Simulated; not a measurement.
# Pt2Si2Ce, PBE +U with spin-orbit coupling: a self-consistent calculation at fixed positions

Program: an electronic-structure code (development build), plane waves with its own PAW datasets. The cell is a known structure type with other elements put in, at an estimated volume. It was generated, and needn't be a real material.

## Input

Lengths are in Å, energies in eV and positions fractional. Keys for the starting density, mixing and convergence are left out.

```yaml
crystal:
  lattice:
    - [0.0, 4.18776, 0.0]
    - [4.18776, 0.0, 0.0]
    - [2.09388, 2.09388, -5.011232]
  atoms:
    - { symbol: Pt, position: [0.75, 0.25, 0.5] }
    - { symbol: Pt, position: [0.25, 0.75, 0.5] }
    - { symbol: Si, position: [0.37, 0.37, 0.26] }
    - { symbol: Si, position: [0.63, 0.63, 0.74] }
    - { symbol: Ce, position: [0.0, 0.0, 0.0], spin: 1, spin_axis: [0.80655, 0.48735, -0.3346] }
kpoints:
  mp_grid: { grid: [5, 5, 4], shift: [0.5, 0.5, 0.0] }
magnetization:
  noncollinear: true
  spin_orbit: true
scf:
  occupations: { method: fermi_dirac }
hamiltonian:
  pseudopotentials: { kind: paw_fr }
  xc: pbe
  hubbard:
    projectors: all-electron-ortho-atomic
    sites: [{ species: Ce, l: f, u_eff: 2.67 }]
basis:
  ecutwfc: 420
```

## Result

- Free energy: -32972.6588 eV per cell, -6594.5318 eV per atom (its zero depends on the PAW datasets)
- Energy extrapolated to zero smearing: -32972.6065 eV per cell
- Valence electrons: 56
- k-points at the start of the run: 51
- Spin: spinor wavefunctions
- Total spin moment of the cell: about (0.3, 0.0, -0.3) μB

Electrons near each atom are the smooth valence density's integral over a sphere (radii in Å: Pt 1.40, Si 1.40, Ce 1.40). The spheres may overlap, only waves up to 11 Å⁻¹ are summed, and the values aren't ionic charges. The spin moments are the program's own, under a smooth weight round each atom that overlaps its neighbours', so an atom can show some of a neighbour's spin and they needn't add up to the total.

| Atom | Electrons | Spin moment (x, y, z), μB |
|---|---|---|
| Pt 1 | 17.31 | 0.00, 0.00, 0.00 |
| Pt 2 | 17.31 | 0.00, 0.00, 0.00 |
| Si 3 | 3.87 | 0.00, 0.00, 0.00 |
| Si 4 | 3.87 | 0.00, 0.00, 0.00 |
| Ce 5 | 9.34 | 0.29, 0.00, -0.23 |

Eigenvalues of the Hubbard occupation matrices (spin and orbital together):

- Ce 5 4f: 0.01 0.01 0.01 0.01 0.01 0.01 0.01 0.01 0.01 0.01 0.02 0.02 0.02 0.97

Long-wave Fourier components of the smooth valence density, as its integral over the cell times exp(-iG·r), in electrons:

| h k l | d, Å | Re | Im |
|---|---|---|---|
| 0 0 1 | 5.011 | -21.8 | 0.00 |
| 0 1 0 | 3.864 | 3.95 | 0.00 |
| 0 1 1 | 3.864 | 3.96 | 0.00 |
| 1 0 0 | 3.864 | 3.95 | 0.00 |
| 1 0 1 | 3.864 | 3.95 | 0.00 |
| 1 1 1 | 2.961 | -15.0 | 0.00 |
| 1 -1 0 | 2.961 | -15.0 | 0.00 |
| 0 1 2 | 2.612 | 4.50 | 0.00 |
| 0 1 -1 | 2.612 | 4.49 | 0.00 |
| 1 0 2 | 2.612 | 4.50 | 0.00 |
| 1 0 -1 | 2.612 | 4.49 | 0.00 |
| 1 1 0 | 2.549 | 21.4 | 0.00 |
| 1 1 2 | 2.549 | 21.4 | 0.00 |
| 1 -1 1 | 2.549 | 21.4 | 0.00 |

This state isn't known to be the ground state. An open f shell has many self-consistent states, and a run often ends in a higher one.
